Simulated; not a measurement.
# ZnCa2N2, PBE: a self-consistent calculation at fixed positions

Program: an electronic-structure code (development build), plane waves with its own PAW datasets. The cell is strained, with displaced atoms. It was generated, and needn't be a real material.

## Input

Lengths are in Å, energies in eV and positions fractional. Keys for the starting density, mixing and convergence are left out.

```yaml
crystal:
  lattice:
    - [-0.090815, 3.6144, -0.035044]
    - [3.525714, -0.090815, -0.073995]
    - [1.84814, 1.823686, -6.381343]
  atoms:
    - { symbol: Zn, position: [0.990978, 0.949834, 0.994823] }
    - { symbol: Ca, position: [0.325943, 0.331879, 0.326303] }
    - { symbol: Ca, position: [0.645294, 0.664549, 0.653026] }
    - { symbol: "N", position: [0.134058, 0.124151, 0.700832] }
    - { symbol: "N", position: [0.830412, 0.846119, 0.303879] }
kpoints:
  mp_grid: { grid: [5, 5, 3], shift: [0.5, 0.0, 0.0] }
magnetization:
  spin_polarized: false
scf:
  occupations: { method: fermi_dirac }
  lower_state_search: "off"
hamiltonian:
  pseudopotentials: { kind: paw }
  xc: pbe
basis:
  ecutwfc: 420
```

## Result

- Free energy: -7723.9589 eV per cell, -1544.7918 eV per atom (its zero depends on the PAW datasets)
- Energy extrapolated to zero smearing: -7723.9573 eV per cell
- Valence electrons: 42
- k-points at the start of the run: 38
- Spin: not polarised

Electrons near each atom are the smooth valence density's integral over a sphere (radii in Å: Zn 1.40, Ca 1.40, N 1.02). The spheres may overlap, only waves up to 11 Å⁻¹ are summed, and the values aren't ionic charges.

| Atom | Electrons |
|---|---|
| Zn 1 | 11.70 |
| Ca 2 | 8.63 |
| Ca 3 | 8.70 |
| N 4 | 4.80 |
| N 5 | 4.78 |

Long-wave Fourier components of the smooth valence density, as the integral over the cell of the density times exp(-iG·r), in electrons:

| h k l | d, Å | Re | Im |
|---|---|---|---|
| 0 0 1 | 6.322 | -1.02 | -0.16 |
| 1 0 1 | 3.491 | 8.14 | 0.37 |
| 1 0 0 | 3.452 | 6.79 | 0.43 |
| 0 1 1 | 3.429 | 6.53 | 2.91 |
| 0 1 0 | 3.354 | 7.20 | 3.17 |
| 0 0 2 | 3.161 | -2.93 | 0.04 |
| 1 0 2 | 2.771 | 12.1 | 2.77 |
| 0 1 2 | 2.760 | 11.6 | 4.05 |
| 1 0 -1 | 2.714 | 12.3 | -0.31 |
| 0 1 -1 | 2.647 | 11.9 | 1.01 |
| 1 -1 0 | 2.588 | 23.2 | -1.09 |
| 1 1 1 | 2.458 | 21.5 | 5.52 |
| 1 -1 -1 | 2.409 | 0.36 | -2.23 |
| 1 -1 1 | 2.381 | 0.75 | -2.34 |

This state isn't known to be the ground state.
